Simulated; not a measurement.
# SrSe, Hartree-Fock: a self-consistent calculation at fixed positions

Program: an electronic-structure code (development build), plane waves with its own PAW datasets. The cell is a known structure type with other elements put in, at an estimated volume. It was generated, and needn't be a real material.

## Input

Lengths are in Å, energies in eV and positions fractional. Keys for the starting density, mixing and convergence are left out.

```yaml
crystal:
  lattice:
    - [0.0, 3.181748, 3.181748]
    - [3.181748, 0.0, 3.181748]
    - [3.181748, 3.181748, 0.0]
  atoms:
    - { symbol: Sr, position: [0.0, 0.0, 0.0] }
    - { symbol: Se, position: [0.5, 0.5, 0.5] }
kpoints:
  mp_grid: { grid: [3, 3, 3], shift: [0, 0, 0] }
magnetization:
  spin_polarized: false
scf:
  occupations: { method: fermi_dirac }
hamiltonian:
  pseudopotentials: { kind: paw }
  xc: hf
basis:
  ecutwfc: 420
```

## Result

The hybrid ran on the mesh above. Its free energy and density were then corrected to a 5×5×5 mesh, by adding the change that a PBE run showed between the two meshes.

- Free energy: -8937.5864 eV per cell, -4468.7932 eV per atom (its zero depends on the PAW datasets)
- Valence electrons: 26
- k-points at the start of the run: 4
- Spin: not polarised

Electrons near each atom are the smooth valence density's integral over a sphere (radii in Å: Sr 1.40, Se 1.40). The spheres may overlap, only waves up to 11 Å⁻¹ are summed, and the values aren't ionic charges.

| Atom | Electrons |
|---|---|
| Sr 1 | 7.95 |
| Se 2 | 15.16 |

Long-wave Fourier components of the smooth valence density, as its integral over the cell times exp(-iG·r), in electrons:

| h k l | d, Å | Re | Im |
|---|---|---|---|
| 0 0 1 | 3.674 | -6.75 | 0.00 |
| 0 1 0 | 3.674 | -6.75 | 0.00 |
| 1 0 0 | 3.674 | -6.75 | 0.00 |
| 1 1 1 | 3.674 | -6.75 | 0.00 |
| 0 1 1 | 3.182 | 16.3 | 0.00 |
| 1 0 1 | 3.182 | 16.3 | 0.00 |
| 1 1 0 | 3.182 | 16.3 | 0.00 |
| 0 1 -1 | 2.250 | 11.6 | 0.00 |
| 1 0 -1 | 2.250 | 11.6 | 0.00 |
| 1 1 2 | 2.250 | 11.6 | 0.00 |
| 1 2 1 | 2.250 | 11.6 | 0.00 |
| 1 -1 0 | 2.250 | 11.6 | 0.00 |
| 2 1 1 | 2.250 | 11.6 | 0.00 |
| 0 1 2 | 1.919 | -5.23 | 0.00 |

This state isn't known to be the ground state.
